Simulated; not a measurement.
# Cd2H4O4, PBE: a self-consistent calculation at fixed positions

Program: an electronic-structure code (development build), plane waves with its own PAW datasets. The cell is strained, with displaced atoms. It was generated, and needn't be a real material.

## Input

Lengths are in Å, energies in eV and positions fractional. Keys for the starting density, mixing and convergence are left out.

```yaml
crystal:
  lattice:
    - [-0.093892, -0.00262, 3.460786]
    - [5.760096, -0.002535, -0.003428]
    - [2.830815, 5.195023, 1.724683]
  atoms:
    - { symbol: Cd, position: [0.850014, 0.851091, 0.307158] }
    - { symbol: Cd, position: [0.149786, 0.157967, 0.694879] }
    - { symbol: H, position: [0.168188, 0.680077, 0.669915] }
    - { symbol: H, position: [0.843571, 0.354634, 0.325358] }
    - { symbol: H, position: [0.834616, 0.505272, 0.992062] }
    - { symbol: O, position: [0.480226, 0.110566, 0.009507] }
    - { symbol: O, position: [0.2191, 0.593036, 0.563896] }
    - { symbol: O, position: [0.767149, 0.156828, 0.442016] }
    - { symbol: H, position: [0.248294, 0.67812, 0.992076] }
    - { symbol: O, position: [0.938608, 0.679301, 0.00958] }
kpoints:
  mp_grid: { grid: [6, 4, 4], shift: [0.5, 0.5, 0.5] }
magnetization:
  spin_polarized: false
scf:
  occupations: { method: fermi_dirac }
  lower_state_search: "off"
hamiltonian:
  pseudopotentials: { kind: paw }
  xc: pbe
basis:
  ecutwfc: 420
```

## Result

- Free energy: -18840.1227 eV per cell, -1884.0123 eV per atom (its zero depends on the PAW datasets)
- Energy extrapolated to zero smearing: -18840.1209 eV per cell
- Valence electrons: 68
- k-points at the start of the run: 48
- Spin: not polarised

Electrons near each atom are the smooth valence density's integral over a sphere (radii in Å: Cd 1.40, H 0.66, O 0.95). The spheres may overlap, only waves up to 11 Å⁻¹ are summed, and the values aren't ionic charges.

| Atom | Electrons |
|---|---|
| Cd 1 | 18.67 |
| Cd 2 | 18.66 |
| H 3 | 1.05 |
| H 4 | 0.97 |
| H 5 | 0.72 |
| O 6 | 5.47 |
| O 7 | 5.81 |
| O 8 | 5.78 |
| H 9 | 0.86 |
| O 10 | 5.82 |

Long-wave Fourier components of the smooth valence density, as its integral over the cell times exp(-iG·r), in electrons:

| h k l | d, Å | Re | Im |
|---|---|---|---|
| 0 0 1 | 5.198 | -10.3 | -0.34 |
| 0 1 0 | 5.039 | 18.1 | -0.14 |
| 0 1 1 | 5.035 | 18.3 | -0.28 |
| 1 0 0 | 3.285 | 18.6 | 1.15 |
| 1 0 1 | 3.282 | 18.5 | 1.08 |
| 1 -1 0 | 3.003 | 15.2 | -1.25 |
| 0 1 -1 | 2.970 | -20.7 | 5.73 |
| 0 1 2 | 2.968 | -20.4 | 5.63 |
| 1 1 1 | 2.930 | 12.8 | -1.50 |
| 0 2 1 | 2.879 | 25.1 | -0.78 |
| 1 -1 -1 | 2.601 | -4.89 | -12.6 |
| 1 -1 1 | 2.599 | -7.12 | -12.2 |
| 0 0 2 | 2.599 | -4.38 | -0.86 |
| 1 1 0 | 2.555 | -8.56 | 10.4 |

This state isn't known to be the ground state.
